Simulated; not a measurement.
# EuSiS4Li2, PBE: a self-consistent calculation at fixed positions

Program: an electronic-structure code (development build), plane waves with its own PAW datasets. The cell is a known structure type with other elements put in, at an estimated volume. It was generated, and needn't be a real material.

## Input

Lengths are in Å, energies in eV and positions fractional. Keys for the starting density, mixing and convergence are left out.

```yaml
crystal:
  lattice:
    - [-3.30236576, 3.30236576, 3.88329645]
    - [3.30236576, -3.30236576, 3.88329645]
    - [3.30236576, 3.30236576, -3.88329645]
  atoms:
    - { symbol: Eu, position: [0.0, 0.0, 0.0] }
    - { symbol: Si, position: [0.5, 0.5, 0.0] }
    - { symbol: S, position: [0.46722, 0.46722, 0.60724] }
    - { symbol: S, position: [0.53278, 0.14002, 0.0] }
    - { symbol: S, position: [0.85998, 0.85998, 0.39276] }
    - { symbol: S, position: [0.14002, 0.53278, 0.0] }
    - { symbol: Li, position: [0.75, 0.25, 0.5] }
    - { symbol: Li, position: [0.25, 0.75, 0.5] }
kpoints:
  mp_grid: { grid: [4, 4, 4], shift: [0.5, 0.5, 0.5] }
magnetization:
  spin_polarized: true
scf:
  occupations: { method: fermi_dirac }
hamiltonian:
  pseudopotentials: { kind: paw }
  xc: pbe
basis:
  ecutwfc: 420
```

## Result

- Free energy: -13430.6468 eV per cell, -1678.8309 eV per atom (its zero depends on the PAW datasets)
- Energy extrapolated to zero smearing: -13430.6379 eV per cell
- Valence electrons: 51
- k-points at the start of the run: 11
- Spin: collinear
- Total spin moment of the cell: about 7.0 μB

Electrons near each atom are the smooth valence density's integral over a sphere (radii in Å: Eu 1.40, Si 1.40, S 1.32, Li 1.40). The spheres may overlap, only waves up to 11 Å⁻¹ are summed, and the values aren't ionic charges. The spin moments are the program's own, from other spheres that don't overlap.

| Atom | Electrons | Spin moment, μB |
|---|---|---|
| Eu 1 | 14.75 | 6.84 |
| Si 2 | 3.62 | 0.01 |
| S 3 | 5.38 | -0.01 |
| S 4 | 5.38 | -0.01 |
| S 5 | 5.38 | -0.01 |
| S 6 | 5.38 | -0.01 |
| Li 7 | 2.78 | 0.00 |
| Li 8 | 2.78 | 0.00 |

Long-wave Fourier components of the smooth valence density, as its integral over the cell times exp(-iG·r), in electrons:

| h k l | d, Å | Re | Im |
|---|---|---|---|
| 0 1 0 | 5.031 | 7.85 | 0.00 |
| 0 1 -1 | 5.031 | 7.85 | 0.00 |
| 1 0 0 | 5.031 | 7.85 | 0.00 |
| 1 0 -1 | 5.031 | 7.85 | 0.00 |
| 1 -1 0 | 4.670 | 12.5 | 0.00 |
| 0 0 1 | 4.670 | 12.5 | 0.00 |
| 1 1 -1 | 3.883 | 2.20 | 0.00 |
| 1 -1 -1 | 3.302 | 5.95 | 0.00 |
| 1 -1 1 | 3.302 | 5.95 | 0.00 |
| 0 2 -1 | 2.986 | 13.9 | -8.38 |
| 1 1 0 | 2.986 | 13.9 | 8.38 |
| 1 1 -2 | 2.986 | 13.9 | 8.38 |
| 2 0 -1 | 2.986 | 13.9 | -8.38 |
| 0 1 1 | 2.761 | 9.60 | -4.69 |

This state isn't known to be the ground state.
